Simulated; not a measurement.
# Cs2PdC2, a composed functional: a self-consistent calculation at fixed positions

Program: an electronic-structure code (development build), plane waves with its own PAW datasets. The cell is strained, with displaced atoms. It was generated, and needn't be a real material.

## Input

Lengths are in Å, energies in eV and positions fractional. Keys for the starting density, mixing and convergence are left out.

```yaml
crystal:
  lattice:
    - [2.773239, 4.776901, 0.034066]
    - [-2.979843, 4.896183, 0.058154]
    - [-0.022691, 0.050157, 5.337464]
  atoms:
    - { symbol: Cs, position: [0.340706, 0.330302, 0.268903] }
    - { symbol: Cs, position: [0.663922, 0.647045, 0.733113] }
    - { symbol: Pd, position: [0.978916, 0.009891, 0.000185] }
    - { symbol: C, position: [0.004929, 0.019231, 0.393614] }
    - { symbol: C, position: [0.989265, 0.997282, 0.605285] }
kpoints:
  mp_grid: { grid: [2, 2, 2], shift: [0, 0, 0] }
magnetization:
  spin_polarized: false
scf:
  occupations: { method: fermi_dirac }
hamiltonian:
  pseudopotentials: { kind: paw }
  xc:
    exchange: hjs_pbesol
    correlation: pbesol
    exx: { coeff: 0.235, omega: 0.246 }
basis:
  ecutwfc: 420
```

## Result

The hybrid ran on the mesh above. Its free energy and density were then corrected to a 4×4×4 mesh, by adding the change that a PBEsol run showed between the two meshes.

- Free energy: -18644.3504 eV per cell, -3728.8701 eV per atom (its zero depends on the PAW datasets)
- Valence electrons: 44
- k-points at the start of the run: 8
- Spin: not polarised

Electrons near each atom are the smooth valence density's integral over a sphere (radii in Å: Cs 1.40, Pd 1.40, C 1.06). The spheres may overlap, only waves up to 11 Å⁻¹ are summed, and the values aren't ionic charges.

| Atom | Electrons |
|---|---|
| Cs 1 | 6.69 |
| Cs 2 | 6.69 |
| Pd 3 | 17.43 |
| C 4 | 4.54 |
| C 5 | 4.53 |

Long-wave Fourier components of the smooth valence density, as its integral over the cell times exp(-iG·r), in electrons:

| h k l | d, Å | Re | Im |
|---|---|---|---|
| 0 0 1 | 5.337 | 8.87 | -0.03 |
| 0 1 0 | 5.035 | 16.0 | -1.77 |
| 1 0 0 | 4.852 | 15.9 | 2.23 |
| 1 1 0 | 4.833 | 17.1 | 0.57 |
| 0 1 1 | 3.693 | 2.13 | -1.04 |
| 0 1 -1 | 3.632 | 16.5 | -0.02 |
| 1 1 1 | 3.616 | 16.3 | 1.46 |
| 1 0 1 | 3.595 | 2.09 | 1.77 |
| 1 0 -1 | 3.585 | 16.3 | 1.66 |
| 1 1 -1 | 3.549 | 2.32 | 0.66 |
| 1 -1 0 | 2.874 | 20.8 | 2.03 |
| 1 2 0 | 2.862 | 20.8 | 0.38 |
| 2 1 0 | 2.762 | 19.6 | 2.32 |
| 0 0 2 | 2.668 | 7.25 | 0.04 |

This state isn't known to be the ground state.
